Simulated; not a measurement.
# Gd2Cu2, PBE: a self-consistent calculation at fixed positions

Program: an electronic-structure code (development build), plane waves with its own PAW datasets. The cell is strained, with displaced atoms. It was generated, and needn't be a real material.

## Input

Lengths are in Å, energies in eV and positions fractional. Keys for the starting density, mixing and convergence are left out.

```yaml
crystal:
  lattice:
    - [7.032209, -0.060516, 0.07427]
    - [-0.030258, 3.551016, 0.027284]
    - [0.037135, 0.027284, 3.471276]
  atoms:
    - { symbol: Gd, position: [0.230644, 0.550972, 0.465402] }
    - { symbol: Gd, position: [0.753849, 0.461297, 0.506686] }
    - { symbol: Cu, position: [0.969265, 0.997432, 0.055449] }
    - { symbol: Cu, position: [0.506855, 0.971372, 0.995568] }
kpoints:
  mp_grid: { grid: [3, 5, 5], shift: [0.0, 0.0, 0.0] }
magnetization:
  spin_polarized: false
scf:
  occupations: { method: fermi_dirac }
  lower_state_search: "off"
hamiltonian:
  pseudopotentials: { kind: paw }
  xc: pbe
basis:
  ecutwfc: 420
```

## Result

- Free energy: -31901.4446 eV per cell, -7975.3611 eV per atom (its zero depends on the PAW datasets)
- Energy extrapolated to zero smearing: -31900.6140 eV per cell
- Valence electrons: 74
- k-points at the start of the run: 38
- Spin: not polarised

Electrons near each atom are the smooth valence density's integral over a sphere (radii in Å: Gd 1.40, Cu 1.40). The spheres may overlap, only waves up to 11 Å⁻¹ are summed, and the values aren't ionic charges.

| Atom | Electrons |
|---|---|
| Gd 1 | 15.86 |
| Gd 2 | 15.93 |
| Cu 3 | 18.52 |
| Cu 4 | 18.39 |

Long-wave Fourier components of the smooth valence density, as its integral over the cell times exp(-iG·r), in electrons:

| h k l | d, Å | Re | Im |
|---|---|---|---|
| 1 0 0 | 7.030 | 2.02 | 4.36 |
| 0 1 0 | 3.550 | 8.04 | 3.94 |
| 2 0 0 | 3.515 | 6.56 | 2.25 |
| 0 0 1 | 3.470 | 6.79 | -6.93 |
| 1 -1 0 | 3.192 | -7.52 | 5.28 |
| 1 1 0 | 3.147 | 4.33 | 1.09 |
| 1 0 1 | 3.139 | -4.54 | -2.70 |
| 1 0 -1 | 3.086 | -0.88 | 8.61 |
| 2 -1 0 | 2.520 | 41.2 | 3.51 |
| 0 1 1 | 2.502 | 42.9 | -0.74 |
| 2 0 1 | 2.497 | 43.1 | 2.85 |
| 2 1 0 | 2.477 | 42.5 | 7.39 |
| 0 1 -1 | 2.462 | 41.0 | 4.64 |
| 2 0 -1 | 2.443 | 39.9 | 7.43 |

This state isn't known to be the ground state.
